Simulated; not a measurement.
# Se4BAs, a composed functional: a self-consistent calculation at fixed positions

Program: an electronic-structure code (development build), plane waves with its own PAW datasets. The cell is a known structure type with other elements put in, at an estimated volume. It was generated, and needn't be a real material.

## Input

Lengths are in Å, energies in eV and positions fractional. Keys for the starting density, mixing and convergence are left out.

```yaml
crystal:
  lattice:
    - [0.0, 5.67153, 0.0]
    - [6.049632, 0.0, 0.0]
    - [3.024816, 2.835765, -4.882918]
  atoms:
    - { symbol: Se, position: [0.405, 0.315, 0.77] }
    - { symbol: Se, position: [0.825, 0.915, 0.77] }
    - { symbol: Se, position: [0.595, 0.085, 0.23] }
    - { symbol: Se, position: [0.175, 0.685, 0.23] }
    - { symbol: B, position: [0.5, 0.0, 0.0] }
    - { symbol: As, position: [0.0, 0.0, 0.0] }
kpoints:
  mp_grid: { grid: [2, 2, 2], shift: [0, 0, 0] }
magnetization:
  spin_polarized: false
scf:
  occupations: { method: gaussian, width: 0.1285 }
hamiltonian:
  pseudopotentials: { kind: paw }
  xc: { exchange: pbe, correlation: pbe, exx: { coeff: 0.254 } }
basis:
  ecutwfc: 420
```

## Result

The hybrid ran on the mesh above. Its free energy and density were then corrected to a 4×4×4 mesh, by adding the change that a PBE run showed between the two meshes.

- Free energy: -26895.2566 eV per cell, -4482.5428 eV per atom (its zero depends on the PAW datasets)
- Valence electrons: 82
- k-points at the start of the run: 5
- Spin: not polarised

Electrons near each atom are the smooth valence density's integral over a sphere (radii in Å: Se 1.40, B 1.15, As 1.40). The spheres may overlap, only waves up to 11 Å⁻¹ are summed, and the values aren't ionic charges.

| Atom | Electrons |
|---|---|
| Se 1 | 15.13 |
| Se 2 | 15.13 |
| Se 3 | 15.13 |
| Se 4 | 15.13 |
| B 5 | 3.09 |
| As 6 | 14.32 |

Long-wave Fourier components of the smooth valence density, as its integral over the cell times exp(-iG·r), in electrons:

| h k l | d, Å | Re | Im |
|---|---|---|---|
| 0 1 0 | 5.143 | 27.6 | 0.00 |
| 0 1 1 | 5.143 | 27.6 | 0.00 |
| 1 0 0 | 4.904 | 0.18 | 0.00 |
| 1 0 1 | 4.904 | 0.18 | 0.00 |
| 0 0 1 | 4.883 | 21.5 | 0.00 |
| 1 1 1 | 4.138 | 5.80 | 0.00 |
| 1 -1 0 | 4.138 | 5.80 | 0.00 |
| 1 1 0 | 3.157 | 8.40 | 41.0 |
| 1 -1 1 | 3.157 | 8.40 | 41.0 |
| 1 1 2 | 3.157 | 8.40 | -41.0 |
| 1 -1 -1 | 3.157 | 8.40 | -41.0 |
| 0 2 1 | 3.025 | -23.6 | 0.00 |
| 0 1 2 | 2.867 | 3.36 | 0.00 |
| 0 1 -1 | 2.867 | 3.36 | 0.00 |

This state isn't known to be the ground state.
